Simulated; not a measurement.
# OBiCa3, a composed functional: a self-consistent calculation at fixed positions

Program: an electronic-structure code (development build), plane waves with its own PAW datasets. The cell is a crystal's, with a point defect. It was generated, and needn't be a real material.

## Input

Lengths are in Å, energies in eV and positions fractional. Keys for the starting density, mixing and convergence are left out.

```yaml
crystal:
  lattice:
    - [4.834611, 0.02618, 0.068389]
    - [0.02618, 4.854399, 0.042763]
    - [0.068389, 0.042763, 4.753115]
  atoms:
    - { symbol: O, position: [0.487937, 0.504774, 0.49916] }
    - { symbol: Bi, position: [0.006604, 0.00805, 0.018974] }
    - { symbol: Ca, position: [0.014613, 0.516622, 0.512261] }
    - { symbol: Ca, position: [0.473713, 0.97298, 0.510255] }
    - { symbol: Ca, position: [0.508443, 0.501302, 0.992318] }
kpoints:
  mp_grid: { grid: [4, 4, 4], shift: [0.0, 0.0, 0.0] }
magnetization:
  spin_polarized: false
scf:
  occupations: { method: fermi_dirac }
  lower_state_search: "off"
hamiltonian:
  pseudopotentials: { kind: paw }
  xc: { exchange: { slater: 0.44, rpw86: 0.56 }, correlation: pbe }
basis:
  ecutwfc: 420
```

## Result

- Free energy: -18227.6547 eV per cell, -3645.5309 eV per atom (its zero depends on the PAW datasets)
- Energy extrapolated to zero smearing: -18227.6195 eV per cell
- Valence electrons: 51
- k-points at the start of the run: 36
- Spin: not polarised

Electrons near each atom are the smooth valence density's integral over a sphere (radii in Å: O 0.95, Bi 1.40, Ca 1.40). The spheres may overlap, only waves up to 11 Å⁻¹ are summed, and the values aren't ionic charges.

| Atom | Electrons |
|---|---|
| O 1 | 5.63 |
| Bi 2 | 12.99 |
| Ca 3 | 8.59 |
| Ca 4 | 8.60 |
| Ca 5 | 8.59 |

Long-wave Fourier components of the smooth valence density, as its integral over the cell times exp(-iG·r), in electrons:

| h k l | d, Å | Re | Im |
|---|---|---|---|
| 0 1 0 | 4.854 | -1.59 | 1.75 |
| 1 0 0 | 4.833 | -1.43 | -2.46 |
| 0 0 1 | 4.751 | -1.58 | 0.04 |
| 1 1 0 | 3.443 | 8.13 | -1.83 |
| 1 0 1 | 3.437 | 7.63 | 0.67 |
| 0 1 1 | 3.425 | 7.48 | -3.68 |
| 1 -1 0 | 3.407 | 7.60 | 0.28 |
| 0 1 -1 | 3.366 | 7.71 | -0.82 |
| 1 0 -1 | 3.341 | 7.34 | 3.13 |
| 1 1 1 | 2.832 | 18.4 | -1.84 |
| 1 -1 1 | 2.779 | 18.6 | -1.95 |
| 1 -1 -1 | 2.759 | 18.4 | 0.76 |
| 1 1 -1 | 2.745 | 17.9 | 0.85 |
| 0 2 0 | 2.427 | 23.3 | -0.34 |

This state isn't known to be the ground state.
